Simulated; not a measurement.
# I6Cs2Pt, RPBE: a self-consistent calculation at fixed positions

Program: an electronic-structure code (development build), plane waves with its own PAW datasets. The cell is strained, with displaced atoms. It was generated, and needn't be a real material.

## Input

Lengths are in Å, energies in eV and positions fractional. Keys for the starting density, mixing and convergence are left out.

```yaml
crystal:
  lattice:
    - [0.003827, 5.759446, 5.583782]
    - [5.668047, 0.000466, 5.587143]
    - [5.730218, 5.824978, -0.061705]
  atoms:
    - { symbol: I, position: [0.264498, 0.239626, 0.713527] }
    - { symbol: I, position: [0.741034, 0.794562, 0.240782] }
    - { symbol: I, position: [0.704658, 0.301965, 0.203274] }
    - { symbol: I, position: [0.210646, 0.797441, 0.743112] }
    - { symbol: I, position: [0.222066, 0.741442, 0.302576] }
    - { symbol: I, position: [0.78702, 0.232246, 0.756483] }
    - { symbol: Cs, position: [0.198976, 0.263707, 0.285932] }
    - { symbol: Cs, position: [0.728463, 0.787022, 0.756048] }
    - { symbol: Pt, position: [0.000564, 0.989728, 0.022931] }
kpoints:
  mp_grid: { grid: [3, 3, 3], shift: [0.5, 0.5, 0.5] }
magnetization:
  spin_polarized: false
scf:
  occupations: { method: fermi_dirac }
  lower_state_search: "off"
hamiltonian:
  pseudopotentials: { kind: paw }
  xc: rpbe
basis:
  ecutwfc: 420
```

## Result

- Free energy: -69035.7780 eV per cell, -7670.6420 eV per atom (its zero depends on the PAW datasets)
- Energy extrapolated to zero smearing: -69035.7532 eV per cell
- Valence electrons: 138
- k-points at the start of the run: 14
- Spin: not polarised

Electrons near each atom are the smooth valence density's integral over a sphere (radii in Å: I 1.40, Cs 1.40, Pt 1.40). The spheres may overlap, only waves up to 11 Å⁻¹ are summed, and the values aren't ionic charges.

| Atom | Electrons |
|---|---|
| I 1 | 15.07 |
| I 2 | 15.14 |
| I 3 | 15.06 |
| I 4 | 15.09 |
| I 5 | 15.06 |
| I 6 | 15.08 |
| Cs 7 | 6.71 |
| Cs 8 | 6.71 |
| Pt 9 | 16.80 |

Long-wave Fourier components of the smooth valence density, as the integral over the cell of the density times exp(-iG·r), in electrons:

| h k l | d, Å | Re | Im |
|---|---|---|---|
| 0 0 1 | 6.655 | 11.5 | -1.05 |
| 0 1 0 | 6.559 | 22.5 | 0.47 |
| 1 1 1 | 6.559 | 25.2 | -0.85 |
| 1 0 0 | 6.555 | 20.6 | -0.07 |
| 1 0 1 | 5.791 | 29.1 | 18.4 |
| 0 1 1 | 5.697 | 30.9 | 4.65 |
| 1 1 0 | 5.616 | 31.4 | 3.88 |
| 1 1 2 | 4.085 | -0.84 | -0.19 |
| 0 1 -1 | 4.055 | -3.92 | -9.27 |
| 1 -1 0 | 4.038 | 0.97 | -6.21 |
| 1 0 -1 | 4.020 | -4.22 | 10.3 |
| 2 1 1 | 4.009 | -3.64 | 13.4 |
| 1 2 1 | 3.979 | -0.52 | 3.24 |
| 1 0 2 | 3.503 | 17.2 | -1.41 |

This state isn't known to be the ground state.
